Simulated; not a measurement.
# Te4ZrC2, a composed functional: a self-consistent calculation at fixed positions

Program: an electronic-structure code (development build), plane waves with its own PAW datasets. The cell is a known structure type with other elements put in, at an estimated volume, with no exact symmetry. It was generated, and needn't be a real material.

## Input

Lengths are in Å, energies in eV and positions fractional. Keys for the starting density, mixing and convergence are left out.

```yaml
crystal:
  lattice:
    - [0.0924413, 6.02040563, -0.07675824]
    - [6.00743443, 0.0924413, -0.09330578]
    - [3.14470181, 3.13438175, -6.15659512]
  atoms:
    - { symbol: Te, position: [0.403268, 0.381454, 0.735058] }
    - { symbol: Te, position: [0.605418, 0.113271, 0.25935] }
    - { symbol: Te, position: [0.882702, 0.878004, 0.773387] }
    - { symbol: Te, position: [0.138871, 0.642174, 0.230128] }
    - { symbol: Zr, position: [0.973963, 0.979172, 0.031764] }
    - { symbol: C, position: [0.771, 0.254909, 0.485201] }
    - { symbol: C, position: [0.512881, 0.535241, 0.982849] }
kpoints:
  mp_grid: { grid: [4, 4, 3], shift: [0.5, 0.5, 0.5] }
magnetization:
  spin_polarized: false
scf:
  occupations: { method: fermi_dirac }
  lower_state_search: "off"
hamiltonian:
  pseudopotentials: { kind: paw }
  xc: { exchange: b88, correlation: pbe }
basis:
  ecutwfc: 420
```

## Result

- Free energy: -32697.3061 eV per cell, -4671.0437 eV per atom (its zero depends on the PAW datasets)
- Energy extrapolated to zero smearing: -32697.2873 eV per cell
- Valence electrons: 84
- k-points at the start of the run: 24
- Spin: not polarised

Electrons near each atom are the smooth valence density's integral over a sphere (radii in Å: Te 1.40, Zr 1.40, C 1.06). The spheres may overlap, only waves up to 11 Å⁻¹ are summed, and the values aren't ionic charges.

| Atom | Electrons |
|---|---|
| Te 1 | 13.97 |
| Te 2 | 14.11 |
| Te 3 | 14.11 |
| Te 4 | 14.20 |
| Zr 5 | 10.48 |
| C 6 | 3.08 |
| C 7 | 3.12 |

Long-wave Fourier components of the smooth valence density, as its integral over the cell times exp(-iG·r), in electrons:

| h k l | d, Å | Re | Im |
|---|---|---|---|
| 0 0 1 | 6.068 | 11.2 | -1.97 |
| 0 1 1 | 5.447 | 7.96 | 4.95 |
| 1 0 1 | 5.445 | 6.83 | -2.57 |
| 1 0 0 | 5.338 | 3.30 | 4.36 |
| 0 1 0 | 5.317 | 7.42 | 0.53 |
| 1 1 1 | 4.315 | 8.36 | 5.29 |
| 1 -1 0 | 4.187 | 7.83 | -1.86 |
| 1 1 2 | 3.585 | 9.60 | -43.1 |
| 1 -1 -1 | 3.453 | 10.5 | -40.4 |
| 1 1 0 | 3.452 | 14.5 | 42.2 |
| 1 -1 1 | 3.440 | 12.6 | 40.9 |
| 0 1 2 | 3.403 | 2.76 | 0.88 |
| 1 0 2 | 3.396 | 0.84 | 2.18 |
| 1 0 -1 | 3.319 | 8.92 | 0.12 |

This state isn't known to be the ground state.
